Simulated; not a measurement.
# Ru2Cl2S2O5, r2SCAN +U: a self-consistent calculation at fixed positions

Program: an electronic-structure code (development build), plane waves with its own PAW datasets. The cell is a known structure type with other elements put in, at an estimated volume. It was generated, and needn't be a real material.

## Input

Lengths are in Å, energies in eV and positions fractional. Keys for the starting density, mixing and convergence are left out.

```yaml
crystal:
  lattice:
    - [0.0, 3.72347203, 0.0]
    - [3.72347203, 0.0, 0.0]
    - [1.86173601, 1.86173601, -11.19479056]
  atoms:
    - { symbol: Ru, position: [0.16616, 0.16616, 0.66768] }
    - { symbol: Ru, position: [0.83384, 0.83384, 0.33232] }
    - { symbol: Cl, position: [0.57811, 0.57811, 0.84378] }
    - { symbol: Cl, position: [0.42189, 0.42189, 0.15622] }
    - { symbol: S, position: [0.70368, 0.70368, 0.59264] }
    - { symbol: S, position: [0.29632, 0.29632, 0.40736] }
    - { symbol: O, position: [0.5, 0.5, 0.0] }
    - { symbol: O, position: [0.0975, 0.5975, 0.805] }
    - { symbol: O, position: [0.5975, 0.0975, 0.805] }
    - { symbol: O, position: [0.9025, 0.4025, 0.195] }
    - { symbol: O, position: [0.4025, 0.9025, 0.195] }
kpoints:
  mp_grid: { grid: [5, 5, 2], shift: [0.0, 0.0, 0.5] }
magnetization:
  spin_polarized: false
scf:
  occupations: { method: fermi_dirac, width: 0.0107 }
  lower_state_search: "off"
hamiltonian:
  pseudopotentials: { kind: paw }
  xc: r2scan
  hubbard:
    projectors: all-electron-ortho-atomic
    sites: [{ species: Ru, l: d, u_eff: 2.11 }]
basis:
  ecutwfc: 500
```

## Result

- Free energy: -18574.3198 eV per cell, -1688.5745 eV per atom (its zero depends on the PAW datasets)
- Energy extrapolated to zero smearing: -18574.3186 eV per cell
- Valence electrons: 88
- k-points at the start of the run: 15
- Spin: not polarised

Electrons near each atom are the smooth valence density's integral over a sphere (radii in Å: Ru 1.40, Cl 1.28, S 1.32, O 0.95). The spheres may overlap, only waves up to 11 Å⁻¹ are summed, and the values aren't ionic charges.

| Atom | Electrons |
|---|---|
| Ru 1 | 14.56 |
| Ru 2 | 14.56 |
| Cl 3 | 6.71 |
| Cl 4 | 6.71 |
| S 5 | 5.08 |
| S 6 | 5.08 |
| O 7 | 5.67 |
| O 8 | 5.57 |
| O 9 | 5.57 |
| O 10 | 5.57 |
| O 11 | 5.57 |

Eigenvalues of the Hubbard occupation matrices (for one spin):

- Ru 1 4d: 0.31 0.58 0.71 0.88 0.93
- Ru 2 4d: 0.31 0.58 0.71 0.88 0.93

Long-wave Fourier components of the smooth valence density, as its integral over the cell times exp(-iG·r), in electrons:

| h k l | d, Å | Re | Im |
|---|---|---|---|
| 0 0 1 | 11.195 | -3.42 | 0.00 |
| 0 0 2 | 5.597 | -25.6 | 0.00 |
| 0 0 3 | 3.732 | 3.88 | 0.00 |
| 0 1 0 | 3.673 | -2.73 | 0.00 |
| 0 1 1 | 3.673 | -2.73 | 0.00 |
| 1 0 0 | 3.673 | -2.73 | 0.00 |
| 1 0 1 | 3.673 | -2.73 | 0.00 |
| 0 1 2 | 3.332 | -21.6 | 0.00 |
| 0 1 -1 | 3.332 | -21.6 | 0.00 |
| 1 0 2 | 3.332 | -21.6 | 0.00 |
| 1 0 -1 | 3.332 | -21.6 | 0.00 |
| 0 1 3 | 2.863 | 4.68 | 0.00 |
| 0 1 -2 | 2.863 | 4.68 | 0.00 |
| 1 0 3 | 2.863 | 4.68 | 0.00 |

This state isn't known to be the ground state.
